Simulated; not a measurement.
# EuMo6S8, PBE: a self-consistent calculation at fixed positions

Program: an electronic-structure code (development build), plane waves with its own PAW datasets. The cell is strained, with displaced atoms. It was generated, and needn't be a real material.

## Input

Lengths are in Å, energies in eV and positions fractional. Keys for the starting density, mixing and convergence are left out.

```yaml
crystal:
  lattice:
    - [6.619657, -0.03433, 0.012731]
    - [0.103269, 6.433181, 0.208119]
    - [0.149618, 0.3381, 6.627443]
  atoms:
    - { symbol: Eu, position: [0.996043, 0.020578, 0.994036] }
    - { symbol: Mo, position: [0.22987, 0.574306, 0.436717] }
    - { symbol: Mo, position: [0.405913, 0.222254, 0.578697] }
    - { symbol: Mo, position: [0.557115, 0.404912, 0.230263] }
    - { symbol: Mo, position: [0.761918, 0.435081, 0.596614] }
    - { symbol: Mo, position: [0.584472, 0.751165, 0.423409] }
    - { symbol: Mo, position: [0.442407, 0.608346, 0.755485] }
    - { symbol: S, position: [0.131365, 0.374507, 0.738112] }
    - { symbol: S, position: [0.734602, 0.133757, 0.390496] }
    - { symbol: S, position: [0.371642, 0.725931, 0.111426] }
    - { symbol: S, position: [0.843756, 0.645983, 0.237334] }
    - { symbol: S, position: [0.274595, 0.873858, 0.619896] }
    - { symbol: S, position: [0.617381, 0.242359, 0.882166] }
    - { symbol: S, position: [0.242794, 0.236638, 0.221969] }
    - { symbol: S, position: [0.765707, 0.752807, 0.715601] }
kpoints:
  mp_grid: { grid: [3, 3, 3], shift: [0.0, 0.5, 0.5] }
magnetization:
  spin_polarized: false
scf:
  occupations: { method: fermi_dirac }
  lower_state_search: "off"
hamiltonian:
  pseudopotentials: { kind: paw }
  xc: pbe
basis:
  ecutwfc: 420
```

## Result

- Free energy: -45723.8172 eV per cell, -3048.2545 eV per atom (its zero depends on the PAW datasets)
- Energy extrapolated to zero smearing: -45723.3139 eV per cell
- Valence electrons: 149
- k-points at the start of the run: 14
- Spin: not polarised

Electrons near each atom are the smooth valence density's integral over a sphere (radii in Å: Eu 1.40, Mo 1.40, S 1.32). The spheres may overlap, only waves up to 11 Å⁻¹ are summed, and the values aren't ionic charges.

| Atom | Electrons |
|---|---|
| Eu 1 | 14.67 |
| Mo 2 | 12.97 |
| Mo 3 | 12.96 |
| Mo 4 | 13.03 |
| Mo 5 | 13.09 |
| Mo 6 | 13.33 |
| Mo 7 | 13.26 |
| S 8 | 5.63 |
| S 9 | 5.57 |
| S 10 | 5.50 |
| S 11 | 5.58 |
| S 12 | 5.81 |
| S 13 | 5.51 |
| S 14 | 5.43 |
| S 15 | 5.74 |

Long-wave Fourier components of the smooth valence density, as its integral over the cell times exp(-iG·r), in electrons:

| h k l | d, Å | Re | Im |
|---|---|---|---|
| 1 0 0 | 6.618 | -28.0 | 0.03 |
| 0 0 1 | 6.613 | -26.5 | 3.34 |
| 0 1 0 | 6.415 | -24.5 | -0.02 |
| 0 1 1 | 4.809 | 23.4 | -4.31 |
| 1 0 1 | 4.733 | 24.3 | 1.22 |
| 1 1 0 | 4.627 | 22.1 | -3.35 |
| 1 0 -1 | 4.624 | 19.1 | -0.19 |
| 1 -1 0 | 4.585 | 20.6 | 1.53 |
| 0 1 -1 | 4.424 | 20.5 | -4.04 |
| 1 1 1 | 3.935 | 24.2 | -0.80 |
| 1 -1 -1 | 3.847 | 14.3 | 3.34 |
| 1 -1 1 | 3.694 | 12.5 | -1.73 |
| 1 1 -1 | 3.662 | 11.4 | 0.08 |
| 2 0 0 | 3.309 | 0.73 | 0.59 |

This state isn't known to be the ground state.
